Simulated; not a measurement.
# YCsS2, a composed functional: a self-consistent calculation at fixed positions

Program: an electronic-structure code (development build), plane waves with its own PAW datasets. The cell is a known structure type with other elements put in, at an estimated volume. It was generated, and needn't be a real material.

## Input

Lengths are in Å, energies in eV and positions fractional. Keys for the starting density, mixing and convergence are left out.

```yaml
crystal:
  lattice:
    - [4.145076, 0.0, 0.0]
    - [-2.072538, 3.589748, 0.0]
    - [-2.072538, 1.196583, 7.798306]
  atoms:
    - { symbol: "Y", position: [0.5, 0.5, 0.5] }
    - { symbol: Cs, position: [0.0, 0.0, 0.0] }
    - { symbol: S, position: [0.2309, 0.7691, 0.6927] }
    - { symbol: S, position: [0.7691, 0.2309, 0.3073] }
kpoints:
  mp_grid: { grid: [5, 5, 3], shift: [0.5, 0.5, 0.0] }
magnetization:
  spin_polarized: false
scf:
  occupations: { method: fermi_dirac }
  lower_state_search: "off"
hamiltonian:
  pseudopotentials: { kind: paw }
  xc: { exchange: { pbe: 0.28, rpw86: 0.72 }, correlation: pbesol }
basis:
  ecutwfc: 420
```

## Result

- Free energy: -11442.2132 eV per cell, -2860.5533 eV per atom (its zero depends on the PAW datasets)
- Energy extrapolated to zero smearing: -11442.2132 eV per cell
- Valence electrons: 32
- k-points at the start of the run: 24
- Spin: not polarised

Electrons near each atom are the smooth valence density's integral over a sphere (radii in Å: Y 1.40, Cs 1.40, S 1.32). The spheres may overlap, only waves up to 11 Å⁻¹ are summed, and the values aren't ionic charges.

| Atom | Electrons |
|---|---|
| Y 1 | 8.74 |
| Cs 2 | 6.71 |
| S 3 | 5.38 |
| S 4 | 5.38 |

Long-wave Fourier components of the smooth valence density, as the integral over the cell of the density times exp(-iG·r), in electrons:

| h k l | d, Å | Re | Im |
|---|---|---|---|
| 0 0 1 | 7.798 | -5.92 | 0.00 |
| 0 0 2 | 3.899 | 5.37 | 0.00 |
| 1 0 0 | 3.548 | -1.27 | 0.00 |
| 1 -1 -1 | 3.548 | -1.27 | 0.00 |
| 0 1 0 | 3.548 | -1.27 | 0.00 |
| 1 0 -1 | 3.432 | 3.30 | 0.00 |
| 0 1 1 | 3.432 | 3.30 | 0.00 |
| 1 -1 0 | 3.432 | 3.30 | 0.00 |
| 1 0 1 | 3.059 | 13.5 | 0.00 |
| 1 -1 -2 | 3.059 | 13.5 | 0.00 |
| 0 1 -1 | 3.059 | 13.5 | 0.00 |
| 0 1 2 | 2.848 | 0.53 | 0.00 |
| 1 0 -2 | 2.848 | 0.53 | 0.00 |
| 1 -1 1 | 2.848 | 0.53 | 0.00 |

This state isn't known to be the ground state.
